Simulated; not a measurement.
# ZrMg2I6, PBE0: a self-consistent calculation at fixed positions

Program: an electronic-structure code (development build), plane waves with its own PAW datasets. The cell is a known structure type with other elements put in, at an estimated volume. It was generated, and needn't be a real material.

## Input

Lengths are in Å, energies in eV and positions fractional. Keys for the starting density, mixing and convergence are left out.

```yaml
crystal:
  lattice:
    - [0.0, 5.464715, 5.464715]
    - [5.464715, 0.0, 5.464715]
    - [5.464715, 5.464715, 0.0]
  atoms:
    - { symbol: Zr, position: [0.0, 0.0, 0.0] }
    - { symbol: Mg, position: [0.25, 0.25, 0.25] }
    - { symbol: Mg, position: [0.75, 0.75, 0.75] }
    - { symbol: I, position: [0.755, 0.245, 0.245] }
    - { symbol: I, position: [0.245, 0.755, 0.245] }
    - { symbol: I, position: [0.245, 0.755, 0.755] }
    - { symbol: I, position: [0.755, 0.245, 0.755] }
    - { symbol: I, position: [0.245, 0.245, 0.755] }
    - { symbol: I, position: [0.755, 0.755, 0.245] }
kpoints:
  mp_grid: { grid: [2, 2, 2], shift: [0, 0, 0] }
magnetization:
  spin_polarized: false
scf:
  occupations: { method: fermi_dirac }
hamiltonian:
  pseudopotentials: { kind: paw }
  xc: pbe0
basis:
  ecutwfc: 420
```

## Result

The hybrid ran on the mesh above. Its free energy and density were then corrected to a 3×3×3 mesh, by adding the change that a PBE run showed between the two meshes.

- Free energy: -53138.1637 eV per cell, -5904.2404 eV per atom (its zero depends on the PAW datasets)
- Valence electrons: 134
- k-points at the start of the run: 3
- Spin: not polarised

Electrons near each atom are the smooth valence density's integral over a sphere (radii in Å: Zr 1.40, Mg 1.40, I 1.40). The spheres may overlap, only waves up to 11 Å⁻¹ are summed, and the values aren't ionic charges.

| Atom | Electrons |
|---|---|
| Zr 1 | 10.21 |
| Mg 2 | 8.48 |
| Mg 3 | 8.48 |
| I 4 | 15.17 |
| I 5 | 15.17 |
| I 6 | 15.17 |
| I 7 | 15.17 |
| I 8 | 15.17 |
| I 9 | 15.17 |

Long-wave Fourier components of the smooth valence density, as its integral over the cell times exp(-iG·r), in electrons:

| h k l | d, Å | Re | Im |
|---|---|---|---|
| 0 0 1 | 6.310 | 12.7 | 0.00 |
| 0 1 0 | 6.310 | 12.7 | 0.00 |
| 1 0 0 | 6.310 | 12.7 | 0.00 |
| 1 1 1 | 6.310 | 12.7 | 0.00 |
| 0 1 1 | 5.465 | 20.9 | 0.00 |
| 1 0 1 | 5.465 | 20.9 | 0.00 |
| 1 1 0 | 5.465 | 20.9 | 0.00 |
| 0 1 -1 | 3.864 | -1.60 | 0.00 |
| 1 0 -1 | 3.864 | -1.60 | 0.00 |
| 1 1 2 | 3.864 | -1.60 | 0.00 |
| 1 2 1 | 3.864 | -1.60 | 0.00 |
| 1 -1 0 | 3.864 | -1.60 | 0.00 |
| 2 1 1 | 3.864 | -1.60 | 0.00 |
| 0 1 2 | 3.295 | 5.76 | 0.00 |

This state isn't known to be the ground state.
